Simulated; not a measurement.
# FeSnRu2, PBE: a self-consistent calculation at fixed positions

Program: an electronic-structure code (development build), plane waves with its own PAW datasets. The cell is strained, with displaced atoms. It was generated, and needn't be a real material.

## Input

Lengths are in Å, energies in eV and positions fractional. Keys for the starting density, mixing and convergence are left out.

```yaml
crystal:
  lattice:
    - [-0.001336, 3.111874, 3.236412]
    - [3.08836, 0.031917, 3.203159]
    - [3.130401, 3.120662, -0.010124]
  atoms:
    - { symbol: Fe, position: [0.992597, 0.99495, 0.99943] }
    - { symbol: Sn, position: [0.508244, 0.511114, 0.495808] }
    - { symbol: Ru, position: [0.243871, 0.243085, 0.251456] }
    - { symbol: Ru, position: [0.76047, 0.74291, 0.746727] }
kpoints:
  mp_grid: { grid: [5, 5, 5], shift: [0.5, 0.5, 0.5] }
magnetization:
  spin_polarized: true
scf:
  occupations: { method: fermi_dirac }
hamiltonian:
  pseudopotentials: { kind: paw }
  xc: pbe
basis:
  ecutwfc: 420
```

## Result

- Free energy: -22261.9429 eV per cell, -5565.4857 eV per atom (its zero depends on the PAW datasets)
- Energy extrapolated to zero smearing: -22261.9016 eV per cell
- Valence electrons: 62
- k-points at the start of the run: 63
- Spin: collinear
- Total spin moment of the cell: about 4.2 μB

Electrons near each atom are the smooth valence density's integral over a sphere (radii in Å: Fe 1.40, Sn 1.40, Ru 1.40). The spheres may overlap, only waves up to 11 Å⁻¹ are summed, and the values aren't ionic charges. The spin moments are the program's own, from other spheres that don't overlap.

| Atom | Electrons | Spin moment, μB |
|---|---|---|
| Fe 1 | 15.46 | 3.15 |
| Sn 2 | 12.58 | 0.00 |
| Ru 3 | 15.16 | 0.50 |
| Ru 4 | 15.16 | 0.51 |

Long-wave Fourier components of the smooth valence density, as the integral over the cell of the density times exp(-iG·r), in electrons:

| h k l | d, Å | Re | Im |
|---|---|---|---|
| 0 0 1 | 3.654 | 2.73 | -0.21 |
| 1 0 0 | 3.639 | 4.25 | 1.05 |
| 1 1 1 | 3.638 | 2.24 | 1.89 |
| 0 1 0 | 3.588 | 3.09 | 1.04 |
| 1 1 0 | 3.225 | -0.21 | -0.76 |
| 0 1 1 | 3.110 | 0.03 | -0.96 |
| 1 0 1 | 3.100 | 0.03 | 0.53 |
| 1 0 -1 | 2.254 | 29.2 | -0.34 |
| 2 1 1 | 2.243 | 28.9 | 0.61 |
| 0 1 -1 | 2.227 | 28.7 | 0.21 |
| 1 2 1 | 2.223 | 28.5 | 1.15 |
| 1 1 2 | 2.210 | 28.5 | 0.94 |
| 1 -1 0 | 2.181 | 28.0 | -0.52 |
| 2 1 0 | 1.940 | 1.99 | 1.87 |

This state isn't known to be the ground state.
